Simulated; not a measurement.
# Si2Ru3Er, PBE: a self-consistent calculation at fixed positions

Program: an electronic-structure code (development build), plane waves with its own PAW datasets. The cell is a known structure type with other elements put in, at an estimated volume. It was generated, and needn't be a real material.

## Input

Lengths are in Å, energies in eV and positions fractional. Keys for the starting density, mixing and convergence are left out.

```yaml
crystal:
  lattice:
    - [2.930673, 5.076074, 0.0]
    - [-2.930673, 5.076074, 0.0]
    - [0.0, 0.0, 3.234623]
  atoms:
    - { symbol: Si, position: [0.3333, 0.3334, 0.0] }
    - { symbol: Si, position: [0.6666, 0.6667, 0.0] }
    - { symbol: Ru, position: [0.5, 0.5, 0.5] }
    - { symbol: Ru, position: [0.5, 0.0, 0.5] }
    - { symbol: Ru, position: [0.0, 0.5, 0.5] }
    - { symbol: Er, position: [0.0, 0.0, 0.0] }
kpoints:
  mp_grid: { grid: [4, 4, 6], shift: [0.0, 0.0, 0.0] }
magnetization:
  spin_polarized: false
scf:
  occupations: { method: fermi_dirac, width: 0.1043 }
  lower_state_search: "off"
hamiltonian:
  pseudopotentials: { kind: paw }
  xc: pbe
basis:
  ecutwfc: 420
```

## Result

- Free energy: -30996.8657 eV per cell, -5166.1443 eV per atom (its zero depends on the PAW datasets)
- Energy extrapolated to zero smearing: -30996.5132 eV per cell
- Valence electrons: 78
- k-points at the start of the run: 28
- Spin: not polarised

Electrons near each atom are the smooth valence density's integral over a sphere (radii in Å: Si 1.40, Ru 1.40, Er 1.40). The spheres may overlap, only waves up to 11 Å⁻¹ are summed, and the values aren't ionic charges.

| Atom | Electrons |
|---|---|
| Si 1 | 4.37 |
| Si 2 | 4.37 |
| Ru 3 | 15.50 |
| Ru 4 | 15.49 |
| Ru 5 | 15.49 |
| Er 6 | 19.92 |

Long-wave Fourier components of the smooth valence density, as the integral over the cell of the density times exp(-iG·r), in electrons:

| h k l | d, Å | Re | Im |
|---|---|---|---|
| 0 1 0 | 5.076 | 2.67 | 0.00 |
| 1 0 0 | 5.076 | 2.67 | 0.00 |
| 1 1 0 | 5.076 | 2.67 | 0.00 |
| 0 0 1 | 3.235 | -13.2 | 0.00 |
| 1 -1 0 | 2.931 | 6.69 | 0.00 |
| 1 2 0 | 2.931 | 6.69 | 0.00 |
| 2 1 0 | 2.931 | 6.69 | 0.00 |
| 0 1 1 | 2.728 | 21.6 | 0.00 |
| 0 1 -1 | 2.728 | 21.6 | 0.00 |
| 1 0 1 | 2.728 | 21.6 | 0.00 |
| 1 0 -1 | 2.728 | 21.6 | 0.00 |
| 1 1 1 | 2.728 | 21.6 | 0.00 |
| 1 1 -1 | 2.728 | 21.6 | 0.00 |
| 0 2 0 | 2.538 | 36.5 | 0.00 |

This state isn't known to be the ground state. Spin polarisation was switched off, and a magnetic state may lie much lower.
